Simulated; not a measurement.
# EuS2Rb, a composed functional: a self-consistent calculation at fixed positions

Program: an electronic-structure code (development build), plane waves with its own PAW datasets. The cell is strained, with displaced atoms. It was generated, and needn't be a real material.

## Input

Lengths are in Å, energies in eV and positions fractional. Keys for the starting density, mixing and convergence are left out.

```yaml
crystal:
  lattice:
    - [2.09387, 3.763958, -0.018515]
    - [-2.110291, 3.773439, 0.053043]
    - [-2.237146, 1.297833, 7.853224]
  atoms:
    - { symbol: Eu, position: [0.537667, 0.990947, 0.477937] }
    - { symbol: S, position: [0.178449, 0.566121, 0.684545] }
    - { symbol: S, position: [0.800443, 0.451931, 0.318335] }
    - { symbol: Rb, position: [0.027391, 0.01309, 0.994849] }
kpoints:
  mp_grid: { grid: [5, 5, 3], shift: [0.0, 0.0, 0.5] }
magnetization:
  spin_polarized: false
scf:
  occupations: { method: fermi_dirac }
  lower_state_search: "off"
hamiltonian:
  pseudopotentials: { kind: paw }
  xc: { exchange: { rpbe: 0.54, rpw86: 0.46 }, correlation: vwn5 }
basis:
  ecutwfc: 420
```

## Result

- Free energy: -14060.7534 eV per cell, -3515.1884 eV per atom (its zero depends on the PAW datasets)
- Energy extrapolated to zero smearing: -14060.6229 eV per cell
- Valence electrons: 38
- k-points at the start of the run: 38
- Spin: not polarised

Electrons near each atom are the smooth valence density's integral over a sphere (radii in Å: Eu 1.40, S 1.32, Rb 1.40). The spheres may overlap, only waves up to 11 Å⁻¹ are summed, and the values aren't ionic charges.

| Atom | Electrons |
|---|---|
| Eu 1 | 14.71 |
| S 2 | 5.37 |
| S 3 | 5.44 |
| Rb 4 | 7.46 |

Long-wave Fourier components of the smooth valence density, as its integral over the cell times exp(-iG·r), in electrons:

| h k l | d, Å | Re | Im |
|---|---|---|---|
| 0 0 1 | 7.808 | -11.8 | -1.77 |
| 0 0 2 | 3.904 | 11.4 | 3.64 |
| 1 1 0 | 3.715 | -6.21 | 0.68 |
| 0 1 1 | 3.652 | -5.31 | -2.44 |
| 1 0 0 | 3.606 | -2.97 | 1.93 |
| 1 1 1 | 3.597 | 9.57 | -1.60 |
| 1 0 -1 | 3.522 | 8.11 | -5.57 |
| 0 1 0 | 3.474 | 9.32 | 0.59 |
| 0 1 2 | 3.163 | 19.3 | 2.82 |
| 1 1 -1 | 3.156 | 19.4 | -4.30 |
| 1 0 1 | 3.071 | 18.0 | -1.33 |
| 1 1 2 | 2.950 | -1.39 | -1.72 |
| 1 0 -2 | 2.922 | -1.98 | 3.91 |
| 0 1 -1 | 2.846 | -1.82 | 0.12 |

A later search on this cell and these settings reached a state 2.6 meV per atom lower, so the state above isn't the ground state.
